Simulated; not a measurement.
# BiKS2, PBE: a self-consistent calculation at fixed positions

Program: an electronic-structure code (development build), plane waves with its own PAW datasets. The cell matches entry 1559617 of the Crystallography Open Database, at 1.045 times its volume per atom.

## Input

Lengths are in Å, energies in eV and positions fractional. Keys for the starting density, mixing and convergence are left out.

```yaml
crystal:
  lattice:
    - [2.094951, 3.628556, 0.0]
    - [-2.094951, 3.628556, 0.0]
    - [0.0, -2.419038, 7.472443]
  atoms:
    - { symbol: Bi, position: [0.0, 0.0, 0.0] }
    - { symbol: K, position: [0.5, 0.5, 0.5] }
    - { symbol: S, position: [0.73773, 0.73773, 0.21319] }
    - { symbol: S, position: [0.26227, 0.26227, 0.78681] }
kpoints:
  mp_grid: { grid: [5, 5, 3], shift: [0.0, 0.0, 0.5] }
magnetization:
  spin_polarized: false
scf:
  occupations: { method: fermi_dirac, width: 0.0509 }
  lower_state_search: "off"
hamiltonian:
  pseudopotentials: { kind: paw }
  xc: pbe
basis:
  ecutwfc: 420
```

## Result

- Free energy: -15741.6857 eV per cell, -3935.4214 eV per atom (its zero depends on the PAW datasets)
- Energy extrapolated to zero smearing: -15741.6857 eV per cell
- Valence electrons: 36
- k-points at the start of the run: 24
- Spin: not polarised

Electrons near each atom are the smooth valence density's integral over a sphere (radii in Å: Bi 1.40, K 1.40, S 1.32). The spheres may overlap, only waves up to 11 Å⁻¹ are summed, and the values aren't ionic charges.

| Atom | Electrons |
|---|---|
| Bi 1 | 12.56 |
| K 2 | 7.84 |
| S 3 | 5.24 |
| S 4 | 5.24 |

Long-wave Fourier components of the smooth valence density, as the integral over the cell of the density times exp(-iG·r), in electrons:

| h k l | d, Å | Re | Im |
|---|---|---|---|
| 0 0 1 | 7.472 | 7.70 | 0.00 |
| 0 0 2 | 3.736 | 8.95 | 0.00 |
| 0 1 0 | 3.582 | 2.84 | 0.00 |
| 1 1 -1 | 3.582 | 2.84 | 0.00 |
| 1 0 0 | 3.582 | 2.84 | 0.00 |
| 0 1 -1 | 3.452 | 8.08 | 0.00 |
| 1 1 0 | 3.452 | 8.08 | 0.00 |
| 1 0 -1 | 3.452 | 8.08 | 0.00 |
| 0 1 1 | 3.046 | 18.3 | 0.00 |
| 1 1 -2 | 3.046 | 18.3 | 0.00 |
| 1 0 1 | 3.046 | 18.3 | 0.00 |
| 0 1 -2 | 2.821 | 0.81 | 0.00 |
| 1 1 1 | 2.821 | 0.81 | 0.00 |
| 1 0 -2 | 2.821 | 0.81 | 0.00 |

This state isn't known to be the ground state.
